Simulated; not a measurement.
# Cr2F6, r2SCAN: a self-consistent calculation at fixed positions

Program: an electronic-structure code (development build), plane waves with its own PAW datasets. The cell matches entry 2102659 of the Crystallography Open Database, at 1.022 times its volume per atom.

## Input

Lengths are in Å, energies in eV and positions fractional. Keys for the starting density, mixing and convergence are left out.

```yaml
crystal:
  lattice:
    - [2.33022706, 1.34536174, 4.41987133]
    - [-2.33022706, 1.34536174, 4.41987133]
    - [0.0, -2.69071341, 4.41987133]
  atoms:
    - { symbol: Cr, position: [0.0, 0.0, 0.0] }
    - { symbol: Cr, position: [0.5, 0.5, 0.5] }
    - { symbol: F, position: [0.909, 0.591, 0.25] }
    - { symbol: F, position: [0.25, 0.909, 0.591] }
    - { symbol: F, position: [0.591, 0.25, 0.909] }
    - { symbol: F, position: [0.091, 0.409, 0.75] }
    - { symbol: F, position: [0.75, 0.091, 0.409] }
    - { symbol: F, position: [0.409, 0.75, 0.091] }
kpoints:
  mp_grid: { grid: [5, 5, 5], shift: [0.0, 0.0, 0.0] }
magnetization:
  spin_polarized: true
scf:
  occupations: { method: fermi_dirac }
hamiltonian:
  pseudopotentials: { kind: paw }
  xc: r2scan
total_charge: -2
basis:
  ecutwfc: 500
```

## Result

- Free energy: -11610.5504 eV per cell, -1451.3188 eV per atom (its zero depends on the PAW datasets)
- Energy extrapolated to zero smearing: -11610.5203 eV per cell
- Valence electrons: 72
- k-points at the start of the run: 19
- Spin: collinear
- Total spin moment of the cell: about 8.0 μB

Electrons near each atom are the smooth valence density's integral over a sphere (radii in Å: Cr 1.40, F 0.96). The spheres may overlap, only waves up to 11 Å⁻¹ are summed, and the values aren't ionic charges. The spin moments are the program's own, from other spheres that don't overlap.

| Atom | Electrons | Spin moment, μB |
|---|---|---|
| Cr 1 | 14.93 | 3.05 |
| Cr 2 | 14.93 | 3.05 |
| F 3 | 6.90 | 0.06 |
| F 4 | 6.90 | 0.06 |
| F 5 | 6.90 | 0.06 |
| F 6 | 6.90 | 0.06 |
| F 7 | 6.90 | 0.06 |
| F 8 | 6.90 | 0.06 |

Long-wave Fourier components of the smooth valence density, as its integral over the cell times exp(-iG·r), in electrons:

| h k l | d, Å | Re | Im |
|---|---|---|---|
| 1 0 1 | 3.447 | 21.4 | 0.00 |
| 0 1 1 | 3.447 | 21.4 | 0.00 |
| 1 1 0 | 3.447 | 21.4 | 0.00 |
| 2 1 1 | 2.562 | 16.2 | 0.00 |
| 1 1 2 | 2.562 | 16.2 | 0.00 |
| 1 2 1 | 2.562 | 16.2 | 0.00 |
| 0 1 -1 | 2.330 | 1.85 | 0.00 |
| 1 0 -1 | 2.330 | 1.85 | 0.00 |
| 1 -1 0 | 2.330 | 1.85 | 0.00 |
| 2 2 2 | 2.210 | -11.7 | 0.00 |
| 0 1 2 | 2.061 | 21.7 | 0.00 |
| 0 2 1 | 2.061 | -21.7 | 0.00 |
| 1 0 2 | 2.061 | -21.7 | 0.00 |
| 1 2 0 | 2.061 | 21.7 | 0.00 |

This state isn't known to be the ground state.
